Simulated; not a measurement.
# BC2H3, a composed functional: a self-consistent calculation at fixed positions

Program: an electronic-structure code (development build), plane waves with its own PAW datasets. The system is an isolated atom, molecule or cluster in a periodic box.

## Input

Lengths are in Å, energies in eV and positions fractional. Keys for the starting density, mixing and convergence are left out.

```yaml
crystal:
  lattice:
    - [12.532176, 0.0, 0.0]
    - [0.0, 13.028516, 0.0]
    - [0.0, 0.0, 13.261458]
  atoms:
    - { symbol: B, position: [0.436436303, 0.426728641, 0.565161652] }
    - { symbol: C, position: [0.487802287, 0.48612983, 0.48294091] }
    - { symbol: C, position: [0.541608735, 0.536323415, 0.418874353] }
    - { symbol: H, position: [0.397661379, 0.382511904, 0.624207052] }
    - { symbol: H, position: [0.524137019, 0.617488096, 0.404775848] }
    - { symbol: H, position: [0.602338621, 0.499629219, 0.375792948] }
kpoints:
  mp_grid: { grid: [1, 1, 1], shift: [0, 0, 0] }
magnetization:
  spin_polarized: false
scf:
  occupations: { method: fermi_dirac }
hamiltonian:
  pseudopotentials: { kind: paw }
  xc: { preset: r2scan0, exx: 0.211 }
basis:
  ecutwfc: 500
```

## Result

- Free energy: -703.3849 eV per cell, -117.2308 eV per atom (its zero depends on the PAW datasets)
- Valence electrons: 14
- k-points at the start of the run: 1
- Spin: not polarised

Electrons near each atom are the smooth valence density's integral over a sphere (radii in Å: B 1.15, C 1.06, H 0.66). The spheres may overlap, only waves up to 11 Å⁻¹ are summed, and the values aren't ionic charges.

| Atom | Electrons |
|---|---|
| B 1 | 3.11 |
| C 2 | 4.41 |
| C 3 | 4.69 |
| H 4 | 0.86 |
| H 5 | 0.86 |
| H 6 | 0.90 |

Long-wave Fourier components of the smooth valence density, as its integral over the cell times exp(-iG·r), in electrons:

| h k l | d, Å | Re | Im |
|---|---|---|---|
| 0 0 1 | 13.261 | -12.1 | -1.71 |
| 0 1 0 | 13.028 | -12.6 | -0.73 |
| 1 0 0 | 12.532 | -12.8 | -0.28 |
| 0 1 1 | 9.294 | 12.6 | 2.42 |
| 0 1 -1 | 9.294 | 9.40 | -1.15 |
| 1 0 1 | 9.108 | 12.8 | 2.00 |
| 1 0 -1 | 9.108 | 9.44 | -1.41 |
| 1 1 0 | 9.032 | 10.4 | 0.60 |
| 1 -1 0 | 9.032 | 12.7 | -0.45 |
| 1 1 1 | 7.465 | -12.1 | -2.61 |
| 1 1 -1 | 7.465 | -6.32 | 1.38 |
| 1 -1 1 | 7.465 | -11.1 | -1.14 |
| 1 -1 -1 | 7.465 | -11.0 | 1.81 |
| 0 0 2 | 6.631 | 7.57 | 2.77 |

This state isn't known to be the ground state.
